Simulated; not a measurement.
# Tl3La, LDA: a self-consistent calculation at fixed positions

Program: an electronic-structure code (development build), plane waves with its own PAW datasets. The cell is strained, with displaced atoms. It was generated, and needn't be a real material.

## Input

Lengths are in Å, energies in eV and positions fractional. Keys for the starting density, mixing and convergence are left out.

```yaml
crystal:
  lattice:
    - [4.7386, -0.171739, -0.05185]
    - [-0.171739, 4.843002, -0.054321]
    - [-0.05185, -0.054321, 4.662296]
  atoms:
    - { symbol: Tl, position: [0.062866, 0.48478, 0.458692] }
    - { symbol: Tl, position: [0.437187, 0.059339, 0.486637] }
    - { symbol: Tl, position: [0.498465, 0.614214, 0.965655] }
    - { symbol: La, position: [0.981012, 0.975386, 0.89047] }
kpoints:
  mp_grid: { grid: [4, 4, 4], shift: [0.0, 0.0, 0.0] }
magnetization:
  spin_polarized: false
scf:
  occupations: { method: tetrahedron }
  lower_state_search: "off"
hamiltonian:
  pseudopotentials: { kind: paw }
  xc: lda
basis:
  ecutwfc: 420
```

## Result

- Free energy: -39516.3127 eV per cell, -9879.0782 eV per atom (its zero depends on the PAW datasets)
- Valence electrons: 50
- k-points at the start of the run: 36
- Spin: not polarised

Electrons near each atom are the smooth valence density's integral over a sphere (radii in Å: Tl 1.40, La 1.40). The spheres may overlap, only waves up to 11 Å⁻¹ are summed, and the values aren't ionic charges.

| Atom | Electrons |
|---|---|
| Tl 1 | 11.43 |
| Tl 2 | 11.47 |
| Tl 3 | 11.45 |
| La 4 | 8.35 |

Long-wave Fourier components of the smooth valence density, as its integral over the cell times exp(-iG·r), in electrons:

| h k l | d, Å | Re | Im |
|---|---|---|---|
| 0 1 0 | 4.833 | -1.09 | 3.09 |
| 1 0 0 | 4.729 | -2.87 | -6.80 |
| 0 0 1 | 4.660 | -4.30 | 3.19 |
| 1 -1 0 | 3.508 | -1.84 | 3.32 |
| 0 1 -1 | 3.396 | 0.17 | 6.00 |
| 1 0 -1 | 3.359 | -2.39 | 6.08 |
| 0 1 1 | 3.315 | -3.80 | 12.0 |
| 1 0 1 | 3.281 | -5.02 | 6.13 |
| 1 1 0 | 3.264 | -4.69 | -1.63 |
| 1 -1 1 | 2.803 | 16.9 | 10.6 |
| 1 -1 -1 | 2.803 | 17.8 | 0.50 |
| 1 1 -1 | 2.715 | 17.9 | -9.79 |
| 1 1 1 | 2.634 | 18.7 | 0.12 |
| 0 2 0 | 2.416 | 12.0 | -6.93 |

This state isn't known to be the ground state.
